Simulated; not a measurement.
# B6Ni3Er2, PBE: a self-consistent calculation at fixed positions

Program: an electronic-structure code (development build), plane waves with its own PAW datasets. The cell is a slab in vacuum. It was generated, and needn't be a real material.

## Input

Lengths are in Å, energies in eV and positions fractional. Keys for the starting density, mixing and convergence are left out.

```yaml
crystal:
  lattice:
    - [5.810979, 0.0, 0.0]
    - [0.27645, 3.31492, 0.0]
    - [0.0, 0.0, 22.14049184]
  atoms:
    - { symbol: B, position: [0.319739, 0.522051, 0.41672749], spin: 0.0 }
    - { symbol: B, position: [0.623674, 0.555049, 0.50606594], spin: 0.0 }
    - { symbol: Ni, position: [0.906876, 0.569168, 0.5957944], spin: 2.0 }
    - { symbol: B, position: [0.035634, 0.521358, 0.43275443], spin: 0.0 }
    - { symbol: B, position: [0.871782, 0.540161, 0.48772684], spin: 0.0 }
    - { symbol: B, position: [0.313069, 0.571511, 0.61608802], spin: 0.0 }
    - { symbol: B, position: [0.55203, 0.550949, 0.57701009], spin: 0.0 }
    - { symbol: Ni, position: [0.215493, 0.003195, 0.38391198], spin: 2.0 }
    - { symbol: Ni, position: [0.72262, 0.082396, 0.53637428], spin: 2.0 }
    - { symbol: Er, position: [0.710584, 0.01887, 0.40123408], spin: 3.0 }
    - { symbol: Er, position: [0.234089, 0.05244, 0.52102068], spin: 3.0 }
kpoints:
  mp_grid: { grid: [3, 5, 1], shift: [0.5, 0.5, 0.0] }
magnetization:
  spin_polarized: true
scf:
  occupations: { method: methfessel_paxton, width: 0.2513 }
hamiltonian:
  pseudopotentials: { kind: paw }
  xc: pbe
efield:
  axis: 3
  dipole_correction: true
basis:
  ecutwfc: 420
```

## Result

- Free energy: -42625.6968 eV per cell, -3875.0633 eV per atom (its zero depends on the PAW datasets)
- Energy extrapolated to zero smearing: -42625.6922 eV per cell
- Valence electrons: 116
- k-points at the start of the run: 8
- Spin: collinear
- Total spin moment of the cell: about 5.3 μB

Electrons near each atom are the smooth valence density's integral over a sphere (radii in Å: B 1.15, Ni 1.38, Er 1.40). The spheres may overlap, only waves up to 11 Å⁻¹ are summed, and the values aren't ionic charges. The spin moments are the program's own, from other spheres that don't overlap.

| Atom | Electrons | Spin moment, μB |
|---|---|---|
| B 1 | 3.15 | 0.00 |
| B 2 | 3.84 | 0.00 |
| Ni 3 | 17.54 | 0.06 |
| B 4 | 3.34 | 0.00 |
| B 5 | 3.62 | 0.00 |
| B 6 | 2.53 | -0.01 |
| B 7 | 3.36 | 0.00 |
| Ni 8 | 17.99 | 0.03 |
| Ni 9 | 18.70 | 0.02 |
| Er 10 | 20.01 | 2.53 |
| Er 11 | 20.02 | 2.63 |

Long-wave Fourier components of the smooth valence density, as its integral over the cell times exp(-iG·r), in electrons:

| h k l | d, Å | Re | Im |
|---|---|---|---|
| 0 0 1 | 22.140 | -101 | -6.96 |
| 0 0 2 | 11.070 | 62.2 | 7.43 |
| 0 0 3 | 7.380 | -17.1 | 1.15 |
| 1 0 0 | 5.791 | 9.80 | 7.89 |
| 1 0 1 | 5.602 | -14.4 | -2.16 |
| 1 0 -1 | 5.602 | -1.22 | -13.0 |
| 0 0 4 | 5.535 | -16.7 | -16.1 |
| 1 0 2 | 5.131 | 12.6 | -2.83 |
| 1 0 -2 | 5.131 | -7.28 | 14.7 |
| 1 0 3 | 4.556 | -5.34 | 6.93 |
| 1 0 -3 | 4.556 | 12.1 | -10.7 |
| 0 0 5 | 4.428 | 28.8 | 31.0 |
| 1 0 4 | 4.001 | -3.90 | -10.2 |
| 1 0 -4 | 4.001 | -12.0 | 0.48 |

This state isn't known to be the ground state. An open f shell has many self-consistent states, and a run often ends in a higher one.
